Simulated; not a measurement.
# Si2Mo2AgC, a composed functional: a self-consistent calculation at fixed positions

Program: an electronic-structure code (development build), plane waves with its own PAW datasets. The cell is a known structure type with other elements put in, then strained and with its atoms displaced. It was generated, and needn't be a real material.

## Input

Lengths are in Å, energies in eV and positions fractional. Keys for the starting density, mixing and convergence are left out.

```yaml
crystal:
  lattice:
    - [4.027345, -0.000914, 0.00144]
    - [-0.000914, 4.027831, -0.003722]
    - [0.001848, -0.004778, 5.173932]
  atoms:
    - { symbol: Si, position: [0.520638, 0.514389, 0.298407] }
    - { symbol: Si, position: [0.531779, 0.512449, 0.73871] }
    - { symbol: Mo, position: [0.011238, 0.476017, 0.981005] }
    - { symbol: Mo, position: [0.476825, 0.995853, 0.978595] }
    - { symbol: Ag, position: [0.036319, 0.020278, 0.509517] }
    - { symbol: C, position: [0.012825, 0.013733, 0.980247] }
kpoints:
  mp_grid: { grid: [3, 3, 2], shift: [0, 0, 0] }
magnetization:
  spin_polarized: false
scf:
  occupations: { method: fermi_dirac }
hamiltonian:
  pseudopotentials: { kind: paw }
  xc:
    exchange: pbe
    correlation: pbe
    exx: { coeff: 0.423, omega: 0.189 }
basis:
  ecutwfc: 420
```

## Result

The hybrid ran on the mesh above. Its free energy and density were then corrected to a 5×5×4 mesh, by adding the change that a PBE run showed between the two meshes.

- Free energy: -19035.8288 eV per cell, -3172.6381 eV per atom (its zero depends on the PAW datasets)
- Valence electrons: 59
- k-points at the start of the run: 10
- Spin: not polarised

Electrons near each atom are the smooth valence density's integral over a sphere (radii in Å: Si 1.40, Mo 1.40, Ag 1.40, C 1.06). The spheres may overlap, only waves up to 11 Å⁻¹ are summed, and the values aren't ionic charges.

| Atom | Electrons |
|---|---|
| Si 1 | 3.58 |
| Si 2 | 4.22 |
| Mo 3 | 13.49 |
| Mo 4 | 13.49 |
| Ag 5 | 18.02 |
| C 6 | 4.31 |

Long-wave Fourier components of the smooth valence density, as its integral over the cell times exp(-iG·r), in electrons:

| h k l | d, Å | Re | Im |
|---|---|---|---|
| 0 0 1 | 5.174 | 8.41 | 4.40 |
| 0 1 0 | 4.028 | 13.9 | -3.07 |
| 1 0 0 | 4.027 | 13.6 | -5.14 |
| 0 1 -1 | 3.181 | -10.4 | -0.73 |
| 1 0 1 | 3.179 | -9.57 | 1.79 |
| 1 0 -1 | 3.177 | -10.2 | 0.07 |
| 0 1 1 | 3.175 | -9.87 | 1.48 |
| 1 -1 0 | 2.849 | 1.82 | -0.63 |
| 1 1 0 | 2.847 | 0.95 | -7.05 |
| 0 0 2 | 2.587 | 24.7 | 2.71 |
| 1 -1 1 | 2.497 | -21.1 | 1.14 |
| 1 1 -1 | 2.495 | -21.2 | 2.54 |
| 1 1 1 | 2.494 | -20.1 | 1.25 |
| 1 -1 -1 | 2.494 | -21.2 | 2.31 |

This state isn't known to be the ground state.
